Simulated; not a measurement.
# Bi2O4Hg, PBE: a self-consistent calculation at fixed positions

Program: an electronic-structure code (development build), plane waves with its own PAW datasets. The cell is a crystal's, with a point defect. It was generated, and needn't be a real material.

## Input

Lengths are in Å, energies in eV and positions fractional. Keys for the starting density, mixing and convergence are left out.

```yaml
crystal:
  lattice:
    - [4.041139, -0.054822, 0.10911]
    - [-0.054822, 3.615501, 0.016639]
    - [0.258054, 0.039352, 9.375552]
  atoms:
    - { symbol: Bi, position: [0.505827, 0.505409, 0.727084] }
    - { symbol: Bi, position: [0.50135, 0.508198, 0.267969] }
    - { symbol: O, position: [0.498423, 0.995644, 0.84654] }
    - { symbol: O, position: [0.993672, 0.503722, 0.843073] }
    - { symbol: O, position: [0.514726, 0.003928, 0.166848] }
    - { symbol: O, position: [0.014042, 0.489882, 0.154714] }
    - { symbol: Hg, position: [0.003289, 0.999566, 0.50252] }
kpoints:
  mp_grid: { grid: [5, 5, 2], shift: [0.0, 0.5, 0.0] }
magnetization:
  spin_polarized: false
scf:
  occupations: { method: fermi_dirac }
  lower_state_search: "off"
hamiltonian:
  pseudopotentials: { kind: paw }
  xc: pbe
basis:
  ecutwfc: 420
```

## Result

- Free energy: -40867.2025 eV per cell, -5838.1718 eV per atom (its zero depends on the PAW datasets)
- Energy extrapolated to zero smearing: -40867.0969 eV per cell
- Valence electrons: 74
- k-points at the start of the run: 26
- Spin: not polarised

Electrons near each atom are the smooth valence density's integral over a sphere (radii in Å: Bi 1.40, O 0.95, Hg 1.40). The spheres may overlap, only waves up to 11 Å⁻¹ are summed, and the values aren't ionic charges.

| Atom | Electrons |
|---|---|
| Bi 1 | 12.84 |
| Bi 2 | 12.96 |
| O 3 | 5.51 |
| O 4 | 5.38 |
| O 5 | 5.61 |
| O 6 | 5.39 |
| Hg 7 | 18.53 |

Long-wave Fourier components of the smooth valence density, as its integral over the cell times exp(-iG·r), in electrons:

| h k l | d, Å | Re | Im |
|---|---|---|---|
| 0 0 1 | 9.365 | -9.47 | 0.02 |
| 0 0 2 | 4.682 | -13.5 | -0.85 |
| 1 0 0 | 4.035 | -4.80 | 0.31 |
| 1 0 1 | 3.782 | -12.1 | 0.84 |
| 1 0 -1 | 3.634 | -11.1 | -0.24 |
| 0 1 0 | 3.614 | -4.05 | 0.64 |
| 0 1 1 | 3.383 | -11.7 | -0.26 |
| 0 1 -1 | 3.361 | -10.9 | -0.19 |
| 1 0 2 | 3.143 | 29.2 | -1.05 |
| 0 0 3 | 3.122 | -24.2 | 1.86 |
| 1 0 -2 | 2.977 | 27.9 | -0.41 |
| 0 1 2 | 2.875 | 25.5 | -0.12 |
| 0 1 -2 | 2.847 | 26.4 | -0.87 |
| 1 -1 0 | 2.732 | 9.21 | 0.73 |

This state isn't known to be the ground state.
